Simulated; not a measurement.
# C2Cl2F4Pb2, BLYP: a self-consistent calculation at fixed positions

Program: an electronic-structure code (development build), plane waves with its own PAW datasets. The cell is a known structure type with other elements put in, at an estimated volume. It was generated, and needn't be a real material.

## Input

Lengths are in Å, energies in eV and positions fractional. Keys for the starting density, mixing and convergence are left out.

```yaml
crystal:
  lattice:
    - [3.043407, 3.007703, 0.0]
    - [3.043407, -3.007703, 0.0]
    - [0.880181, 0.0, -9.612057]
  atoms:
    - { symbol: C, position: [0.633, 0.367, 0.5] }
    - { symbol: C, position: [0.367, 0.633, 0.5] }
    - { symbol: Cl, position: [0.273, 0.273, 0.8811] }
    - { symbol: Cl, position: [0.727, 0.727, 0.1189] }
    - { symbol: F, position: [0.788, 0.328, 0.6109] }
    - { symbol: F, position: [0.672, 0.212, 0.3891] }
    - { symbol: F, position: [0.212, 0.672, 0.3891] }
    - { symbol: F, position: [0.328, 0.788, 0.6109] }
    - { symbol: Pb, position: [0.7732, 0.7732, 0.777] }
    - { symbol: Pb, position: [0.2268, 0.2268, 0.223] }
kpoints:
  mp_grid: { grid: [4, 4, 2], shift: [0.0, 0.0, 0.0] }
magnetization:
  spin_polarized: false
scf:
  occupations: { method: fermi_dirac }
  lower_state_search: "off"
hamiltonian:
  pseudopotentials: { kind: paw }
  xc: blyp
basis:
  ecutwfc: 420
```

## Result

- Free energy: -29777.7135 eV per cell, -2977.7713 eV per atom (its zero depends on the PAW datasets)
- Energy extrapolated to zero smearing: -29777.6195 eV per cell
- Valence electrons: 78
- k-points at the start of the run: 14
- Spin: not polarised

Electrons near each atom are the smooth valence density's integral over a sphere (radii in Å: C 1.06, Cl 1.28, F 0.96, Pb 1.40). The spheres may overlap, only waves up to 11 Å⁻¹ are summed, and the values aren't ionic charges.

| Atom | Electrons |
|---|---|
| C 1 | 5.35 |
| C 2 | 5.35 |
| Cl 3 | 6.15 |
| Cl 4 | 6.15 |
| F 5 | 6.91 |
| F 6 | 6.91 |
| F 7 | 6.91 |
| F 8 | 6.91 |
| Pb 9 | 11.84 |
| Pb 10 | 11.84 |

Long-wave Fourier components of the smooth valence density, as its integral over the cell times exp(-iG·r), in electrons:

| h k l | d, Å | Re | Im |
|---|---|---|---|
| 0 0 1 | 9.612 | -14.2 | 0.00 |
| 0 0 2 | 4.806 | -8.43 | 0.00 |
| 0 1 0 | 4.270 | -5.33 | 0.00 |
| 1 0 0 | 4.270 | -5.33 | 0.00 |
| 0 1 1 | 3.998 | -7.22 | 0.00 |
| 1 0 1 | 3.998 | -7.22 | 0.00 |
| 0 1 -1 | 3.812 | 17.4 | 0.00 |
| 1 0 -1 | 3.812 | 17.4 | 0.00 |
| 0 1 2 | 3.299 | -2.62 | 0.00 |
| 1 0 2 | 3.299 | -2.62 | 0.00 |
| 0 0 3 | 3.204 | -6.12 | 0.00 |
| 0 1 -2 | 3.095 | -8.85 | 0.00 |
| 1 0 -2 | 3.095 | -8.85 | 0.00 |
| 1 1 0 | 3.031 | -1.15 | 0.00 |

This state isn't known to be the ground state.
